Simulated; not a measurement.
# As2CaZn2, PBE: a self-consistent calculation at fixed positions

Program: an electronic-structure code (development build), plane waves with its own PAW datasets. The cell is a slab in vacuum. It was generated, and needn't be a real material.

## Input

Lengths are in Å, energies in eV and positions fractional. Keys for the starting density, mixing and convergence are left out.

```yaml
crystal:
  lattice:
    - [7.917143, 0.0, 0.0]
    - [-1.071746, -3.90681, 0.0]
    - [0.0, 0.0, 15.23942]
  atoms:
    - { symbol: As, position: [0.164093, 0.81495, 0.089228] }
    - { symbol: As, position: [0.622364, 0.575111, 0.118324] }
    - { symbol: Ca, position: [0.882555, 0.192952, 0.103697] }
    - { symbol: Zn, position: [0.466911, 0.985939, 0.161285] }
    - { symbol: Zn, position: [0.322932, 0.409519, 0.045318] }
kpoints:
  mp_grid: { grid: [3, 5, 1], shift: [0.5, 0.5, 0.0] }
magnetization:
  spin_polarized: false
scf:
  occupations: { method: fermi_dirac }
  lower_state_search: "off"
hamiltonian:
  pseudopotentials: { kind: paw }
  xc: pbe
basis:
  ecutwfc: 420
```

## Result

- Free energy: -18168.4419 eV per cell, -3633.6884 eV per atom (its zero depends on the PAW datasets)
- Energy extrapolated to zero smearing: -18168.4416 eV per cell
- Valence electrons: 64
- k-points at the start of the run: 8
- Spin: not polarised

Electrons near each atom are the smooth valence density's integral over a sphere (radii in Å: As 1.40, Ca 1.40, Zn 1.40). The spheres may overlap, only waves up to 11 Å⁻¹ are summed, and the values aren't ionic charges.

| Atom | Electrons |
|---|---|
| As 1 | 14.15 |
| As 2 | 14.21 |
| Ca 3 | 8.43 |
| Zn 4 | 11.23 |
| Zn 5 | 11.21 |

Long-wave Fourier components of the smooth valence density, as its integral over the cell times exp(-iG·r), in electrons:

| h k l | d, Å | Re | Im |
|---|---|---|---|
| 0 0 1 | 15.239 | 48.6 | -37.0 |
| 1 0 0 | 7.635 | -12.3 | -8.78 |
| 0 0 2 | 7.620 | 14.1 | -51.3 |
| 1 0 1 | 6.826 | -7.68 | 0.53 |
| 1 0 -1 | 6.826 | -5.63 | -18.8 |
| 1 0 2 | 5.393 | 1.39 | -0.30 |
| 1 0 -2 | 5.393 | 7.25 | -19.1 |
| 0 0 3 | 5.080 | -15.8 | -39.2 |
| 1 0 3 | 4.229 | 3.33 | -9.56 |
| 1 0 -3 | 4.229 | 15.4 | -9.63 |
| 1 -1 0 | 3.924 | 0.66 | -3.15 |
| 0 1 0 | 3.907 | -2.07 | 5.78 |
| 2 0 0 | 3.817 | -1.66 | -4.26 |
| 0 0 4 | 3.810 | -26.4 | -15.6 |

This state isn't known to be the ground state.
